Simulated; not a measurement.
# Zn4P2F10, a composed functional: a self-consistent calculation at fixed positions

Program: an electronic-structure code (development build), plane waves with its own PAW datasets. The cell is a known structure type with other elements put in, then strained and with its atoms displaced. It was generated, and needn't be a real material.

## Input

Lengths are in Å, energies in eV and positions fractional. Keys for the starting density, mixing and convergence are left out.

```yaml
crystal:
  lattice:
    - [6.170995, 0.044534, -0.003903]
    - [1.672003, 6.892588, -0.016775]
    - [-0.254413, -1.50926, 5.79098]
  atoms:
    - { symbol: Zn, position: [0.758247, 0.511862, 0.401204] }
    - { symbol: Zn, position: [0.245563, 0.498395, 0.607318] }
    - { symbol: Zn, position: [0.267849, 0.195318, 0.002473] }
    - { symbol: Zn, position: [0.747655, 0.800401, 0.962986] }
    - { symbol: P, position: [0.758317, 0.275661, 0.812726] }
    - { symbol: P, position: [0.245055, 0.718449, 0.171379] }
    - { symbol: F, position: [0.023773, 0.132973, 0.790642] }
    - { symbol: F, position: [0.957478, 0.860681, 0.231237] }
    - { symbol: F, position: [0.595084, 0.127364, 0.931215] }
    - { symbol: F, position: [0.395982, 0.890949, 0.064829] }
    - { symbol: F, position: [0.628773, 0.328741, 0.578571] }
    - { symbol: F, position: [0.395781, 0.653557, 0.387383] }
    - { symbol: F, position: [0.247485, 0.485607, 0.928703] }
    - { symbol: F, position: [0.729593, 0.50364, 0.037848] }
    - { symbol: F, position: [0.116197, 0.30315, 0.348102] }
    - { symbol: F, position: [0.891032, 0.701734, 0.651723] }
kpoints:
  mp_grid: { grid: [3, 3, 3], shift: [0.5, 0.0, 0.5] }
magnetization:
  spin_polarized: false
scf:
  occupations: { method: fermi_dirac }
  lower_state_search: "off"
hamiltonian:
  pseudopotentials: { kind: paw }
  xc: { exchange: { slater: 0.17, rpbe: 0.83 }, correlation: pbesol }
basis:
  ecutwfc: 420
```

## Result

- Free energy: -22816.5488 eV per cell, -1426.0343 eV per atom (its zero depends on the PAW datasets)
- Energy extrapolated to zero smearing: -22816.4873 eV per cell
- Valence electrons: 128
- k-points at the start of the run: 14
- Spin: not polarised

Electrons near each atom are the smooth valence density's integral over a sphere (radii in Å: Zn 1.40, P 1.39, F 0.96). The spheres may overlap, only waves up to 11 Å⁻¹ are summed, and the values aren't ionic charges.

| Atom | Electrons |
|---|---|
| Zn 1 | 11.13 |
| Zn 2 | 11.22 |
| Zn 3 | 11.26 |
| Zn 4 | 11.19 |
| P 5 | 6.31 |
| P 6 | 5.67 |
| F 7 | 6.78 |
| F 8 | 6.71 |
| F 9 | 6.71 |
| F 10 | 6.68 |
| F 11 | 6.79 |
| F 12 | 6.79 |
| F 13 | 6.75 |
| F 14 | 6.74 |
| F 15 | 6.66 |
| F 16 | 6.69 |

Long-wave Fourier components of the smooth valence density, as its integral over the cell times exp(-iG·r), in electrons:

| h k l | d, Å | Re | Im |
|---|---|---|---|
| 0 1 0 | 6.654 | -21.9 | -0.34 |
| 1 0 0 | 5.986 | 1.63 | 0.95 |
| 0 0 1 | 5.787 | 15.2 | 2.92 |
| 1 1 0 | 5.098 | -10.5 | 1.57 |
| 0 1 -1 | 5.048 | 15.3 | -0.99 |
| 1 1 -1 | 4.218 | -2.42 | 1.30 |
| 1 0 1 | 4.200 | -10.4 | -0.50 |
| 1 0 -1 | 4.122 | -4.54 | -2.82 |
| 1 -1 0 | 3.999 | 14.1 | -1.27 |
| 0 1 1 | 3.903 | 37.6 | -0.85 |
| 1 -1 1 | 3.578 | -0.02 | -0.71 |
| 1 1 1 | 3.526 | -34.6 | -2.00 |
| 0 2 0 | 3.327 | -3.59 | -1.31 |
| 0 2 -1 | 3.265 | -19.9 | 0.43 |

This state isn't known to be the ground state.
